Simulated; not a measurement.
# Os4Lu2, PBE: a self-consistent calculation at fixed positions

Program: an electronic-structure code (development build), plane waves with its own PAW datasets. The cell is a known structure type with other elements put in, at an estimated volume. It was generated, and needn't be a real material.

## Input

Lengths are in Å, energies in eV and positions fractional. Keys for the starting density, mixing and convergence are left out.

```yaml
crystal:
  lattice:
    - [0.0, 3.704204, 3.704204]
    - [3.704204, 0.0, 3.704204]
    - [3.704204, 3.704204, 0.0]
  atoms:
    - { symbol: Os, position: [0.625, 0.625, 0.625] }
    - { symbol: Os, position: [0.125, 0.625, 0.625] }
    - { symbol: Os, position: [0.625, 0.625, 0.125] }
    - { symbol: Os, position: [0.625, 0.125, 0.625] }
    - { symbol: Lu, position: [0.0, 0.0, 0.0] }
    - { symbol: Lu, position: [0.25, 0.25, 0.25] }
kpoints:
  mp_grid: { grid: [4, 4, 4], shift: [0.0, 0.0, 0.0] }
magnetization:
  spin_polarized: false
scf:
  occupations: { method: fermi_dirac }
  lower_state_search: "off"
hamiltonian:
  pseudopotentials: { kind: paw }
  xc: pbe
basis:
  ecutwfc: 420
```

## Result

- Free energy: -75004.6990 eV per cell, -12500.7832 eV per atom (its zero depends on the PAW datasets)
- Energy extrapolated to zero smearing: -75004.5889 eV per cell
- Valence electrons: 114
- k-points at the start of the run: 8
- Spin: not polarised

Electrons near each atom are the smooth valence density's integral over a sphere (radii in Å: Os 1.40, Lu 1.40). The spheres may overlap, only waves up to 11 Å⁻¹ are summed, and the values aren't ionic charges.

| Atom | Electrons |
|---|---|
| Os 1 | 15.14 |
| Os 2 | 15.14 |
| Os 3 | 15.14 |
| Os 4 | 15.14 |
| Lu 5 | 23.08 |
| Lu 6 | 23.08 |

Long-wave Fourier components of the smooth valence density, as the integral over the cell of the density times exp(-iG·r), in electrons:

| h k l | d, Å | Re | Im |
|---|---|---|---|
| 0 1 0 | 4.277 | 3.46 | -3.46 |
| 1 0 0 | 4.277 | 3.46 | -3.46 |
| 1 1 1 | 4.277 | 3.46 | 3.46 |
| 0 0 1 | 4.277 | 3.46 | -3.46 |
| 1 -1 0 | 2.619 | 31.4 | 0.00 |
| 0 1 -1 | 2.619 | 31.4 | 0.00 |
| 1 0 -1 | 2.619 | 31.4 | 0.00 |
| 1 2 1 | 2.619 | 31.4 | 0.00 |
| 2 1 1 | 2.619 | 31.4 | 0.00 |
| 1 1 2 | 2.619 | 31.4 | 0.00 |
| 0 2 1 | 2.234 | 22.6 | 22.6 |
| 2 0 1 | 2.234 | 22.6 | 22.6 |
| 1 1 -1 | 2.234 | 22.6 | -22.6 |
| 1 2 0 | 2.234 | 22.6 | 22.6 |

This state isn't known to be the ground state.
